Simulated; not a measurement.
# Ca4Ga4Pt4, a composed functional: a self-consistent calculation at fixed positions

Program: an electronic-structure code (development build), plane waves with its own PAW datasets. The cell matches entry 1527281 of the Crystallography Open Database, at 1.012 times its volume per atom.

## Input

Lengths are in Å, energies in eV and positions fractional. Keys for the starting density, mixing and convergence are left out.

```yaml
crystal:
  lattice:
    - [7.212059, 0.0, 0.0]
    - [0.0, 4.446298, 0.0]
    - [0.0, 0.0, 7.624664]
  atoms:
    - { symbol: Ca, position: [0.0088, 0.25, 0.6911] }
    - { symbol: Ca, position: [0.4912, 0.75, 0.1911] }
    - { symbol: Ca, position: [0.5088, 0.25, 0.8089] }
    - { symbol: Ca, position: [0.9912, 0.75, 0.3089] }
    - { symbol: Ga, position: [0.1704, 0.25, 0.0788] }
    - { symbol: Ga, position: [0.3296, 0.75, 0.5788] }
    - { symbol: Ga, position: [0.6704, 0.25, 0.4212] }
    - { symbol: Ga, position: [0.8296, 0.75, 0.9212] }
    - { symbol: Pt, position: [0.2983, 0.25, 0.4014] }
    - { symbol: Pt, position: [0.2017, 0.75, 0.9014] }
    - { symbol: Pt, position: [0.7983, 0.25, 0.0986] }
    - { symbol: Pt, position: [0.7017, 0.75, 0.5986] }
kpoints:
  mp_grid: { grid: [3, 4, 3], shift: [0.5, 0.0, 0.0] }
magnetization:
  spin_polarized: false
scf:
  occupations: { method: fermi_dirac }
  lower_state_search: "off"
hamiltonian:
  pseudopotentials: { kind: paw }
  xc: { exchange: r2scan, correlation: pbe }
basis:
  ecutwfc: 500
```

## Result

- Free energy: -72595.8756 eV per cell, -6049.6563 eV per atom (its zero depends on the PAW datasets)
- Energy extrapolated to zero smearing: -72595.7555 eV per cell
- Valence electrons: 164
- k-points at the start of the run: 12
- Spin: not polarised

Electrons near each atom are the smooth valence density's integral over a sphere (radii in Å: Ca 1.40, Ga 1.40, Pt 1.40). The spheres may overlap, only waves up to 11 Å⁻¹ are summed, and the values aren't ionic charges.

| Atom | Electrons |
|---|---|
| Ca 1 | 8.48 |
| Ca 2 | 8.48 |
| Ca 3 | 8.48 |
| Ca 4 | 8.48 |
| Ga 5 | 12.12 |
| Ga 6 | 12.12 |
| Ga 7 | 12.12 |
| Ga 8 | 12.12 |
| Pt 9 | 17.07 |
| Pt 10 | 17.07 |
| Pt 11 | 17.07 |
| Pt 12 | 17.07 |

Long-wave Fourier components of the smooth valence density, as its integral over the cell times exp(-iG·r), in electrons:

| h k l | d, Å | Re | Im |
|---|---|---|---|
| 1 0 1 | 5.239 | 22.5 | 0.00 |
| 1 0 -1 | 5.239 | 22.5 | 0.00 |
| 0 1 1 | 3.841 | -25.1 | 0.00 |
| 0 1 -1 | 3.841 | 25.1 | 0.00 |
| 0 0 2 | 3.812 | 19.6 | 0.00 |
| 2 0 0 | 3.606 | -37.8 | 0.00 |
| 1 1 1 | 3.390 | 8.26 | 0.00 |
| 1 1 -1 | 3.390 | 8.26 | 0.00 |
| 1 -1 1 | 3.390 | -8.26 | 0.00 |
| 1 -1 -1 | 3.390 | -8.26 | 0.00 |
| 1 0 2 | 3.370 | 14.3 | 0.00 |
| 1 0 -2 | 3.370 | -14.3 | 0.00 |
| 2 0 1 | 3.260 | 2.79 | 0.00 |
| 2 0 -1 | 3.260 | -2.79 | 0.00 |

This state isn't known to be the ground state.
